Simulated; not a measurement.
# SbS2Rb, a composed functional: a self-consistent calculation at fixed positions

Program: an electronic-structure code (development build), plane waves with its own PAW datasets. The cell is a known structure type with other elements put in, then strained and with its atoms displaced. It was generated, and needn't be a real material.

## Input

Lengths are in Å, energies in eV and positions fractional. Keys for the starting density, mixing and convergence are left out.

```yaml
crystal:
  lattice:
    - [1.971298, 3.483124, 0.03324]
    - [-1.957237, 3.475005, 0.012277]
    - [-1.92275, 1.204736, 7.424009]
  atoms:
    - { symbol: Sb, position: [0.48324, 0.981571, 0.486782] }
    - { symbol: S, position: [0.223941, 0.525968, 0.702638] }
    - { symbol: S, position: [0.775634, 0.468347, 0.300339] }
    - { symbol: Rb, position: [0.010157, 0.000312, 0.003548] }
kpoints:
  mp_grid: { grid: [5, 6, 3], shift: [0.0, 0.0, 0.5] }
magnetization:
  spin_polarized: false
scf:
  occupations: { method: fermi_dirac }
  lower_state_search: "off"
hamiltonian:
  pseudopotentials: { kind: paw }
  xc: { exchange: { rpbe: 0.26, pbe: 0.74 }, correlation: pbe }
basis:
  ecutwfc: 420
```

## Result

- Free energy: -11564.1075 eV per cell, -2891.0269 eV per atom (its zero depends on the PAW datasets)
- Energy extrapolated to zero smearing: -11564.1069 eV per cell
- Valence electrons: 36
- k-points at the start of the run: 46
- Spin: not polarised

Electrons near each atom are the smooth valence density's integral over a sphere (radii in Å: Sb 1.40, S 1.32, Rb 1.40). The spheres may overlap, only waves up to 11 Å⁻¹ are summed, and the values aren't ionic charges.

| Atom | Electrons |
|---|---|
| Sb 1 | 12.90 |
| S 2 | 5.28 |
| S 3 | 5.38 |
| Rb 4 | 7.51 |

Long-wave Fourier components of the smooth valence density, as the integral over the cell of the density times exp(-iG·r), in electrons:

| h k l | d, Å | Re | Im |
|---|---|---|---|
| 0 0 1 | 7.426 | -8.93 | -1.21 |
| 0 0 2 | 3.713 | 9.35 | 1.55 |
| 1 1 0 | 3.430 | -4.48 | -2.40 |
| 1 0 0 | 3.395 | -3.71 | -1.29 |
| 0 1 1 | 3.374 | -3.80 | -1.95 |
| 1 1 1 | 3.333 | 7.77 | 2.36 |
| 0 1 0 | 3.268 | 7.95 | 0.96 |
| 1 0 -1 | 3.261 | 7.97 | -0.05 |
| 1 0 1 | 2.939 | 17.2 | 1.21 |
| 1 1 -1 | 2.933 | 17.5 | 1.12 |
| 0 1 2 | 2.908 | 16.9 | 2.16 |
| 1 1 2 | 2.760 | -1.42 | -3.50 |
| 0 1 -1 | 2.714 | -2.47 | -0.14 |
| 1 0 -2 | 2.696 | -2.61 | 0.45 |

This state isn't known to be the ground state.
